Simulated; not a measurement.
# Sb2Te4Sn, PBE: a self-consistent calculation at fixed positions

Program: an electronic-structure code (development build), plane waves with its own PAW datasets. The cell is disordered. It was generated, and needn't be a real material.

## Input

Lengths are in Å, energies in eV and positions fractional. Keys for the starting density, mixing and convergence are left out.

```yaml
crystal:
  lattice:
    - [5.802461, 2.111721, 0.045414]
    - [-0.48701, 6.436024, 0.236149]
    - [-0.672409, -0.517464, 6.24873]
  atoms:
    - { symbol: Sb, position: [0.036955, 0.070632, 0.334878] }
    - { symbol: Sb, position: [0.737461, 0.59912, 0.398824] }
    - { symbol: Te, position: [0.931974, 0.683214, 0.953508] }
    - { symbol: Te, position: [0.391011, 0.845503, 0.989049] }
    - { symbol: Sn, position: [0.272776, 0.550101, 0.576855] }
    - { symbol: Te, position: [0.415254, 0.335781, 0.113553] }
    - { symbol: Te, position: [0.866226, 0.207728, 0.808476] }
kpoints:
  mp_grid: { grid: [3, 3, 3], shift: [0.5, 0.0, 0.0] }
magnetization:
  spin_polarized: false
scf:
  occupations: { method: fermi_dirac }
  lower_state_search: "off"
hamiltonian:
  pseudopotentials: { kind: paw }
  xc: pbe
basis:
  ecutwfc: 420
```

## Result

- Free energy: -46911.0879 eV per cell, -6701.5840 eV per atom (its zero depends on the PAW datasets)
- Energy extrapolated to zero smearing: -46910.9945 eV per cell
- Valence electrons: 108
- k-points at the start of the run: 14
- Spin: not polarised

Electrons near each atom are the smooth valence density's integral over a sphere (radii in Å: Sb 1.40, Te 1.40, Sn 1.40). The spheres may overlap, only waves up to 11 Å⁻¹ are summed, and the values aren't ionic charges.

| Atom | Electrons |
|---|---|
| Sb 1 | 12.81 |
| Sb 2 | 12.84 |
| Te 3 | 13.91 |
| Te 4 | 13.93 |
| Sn 5 | 11.99 |
| Te 6 | 13.91 |
| Te 7 | 13.91 |

Long-wave Fourier components of the smooth valence density, as its integral over the cell times exp(-iG·r), in electrons:

| h k l | d, Å | Re | Im |
|---|---|---|---|
| 0 0 1 | 6.260 | 14.9 | -4.42 |
| 0 1 0 | 6.218 | -11.5 | 4.46 |
| 1 0 0 | 5.906 | 8.88 | -1.63 |
| 1 1 0 | 5.003 | 11.1 | -5.01 |
| 1 0 -1 | 4.566 | -3.28 | -10.2 |
| 0 1 -1 | 4.423 | 11.1 | 4.59 |
| 0 1 1 | 4.401 | 8.01 | 0.92 |
| 1 1 -1 | 4.118 | -2.79 | 0.37 |
| 1 0 1 | 4.068 | -11.0 | 4.19 |
| 1 -1 0 | 3.804 | 8.36 | -0.24 |
| 1 1 1 | 3.728 | -11.2 | 10.4 |
| 1 -1 -1 | 3.358 | 1.80 | 13.8 |
| 1 -1 1 | 3.153 | -27.1 | -32.8 |
| 0 0 2 | 3.130 | 14.8 | 13.4 |

This state isn't known to be the ground state.
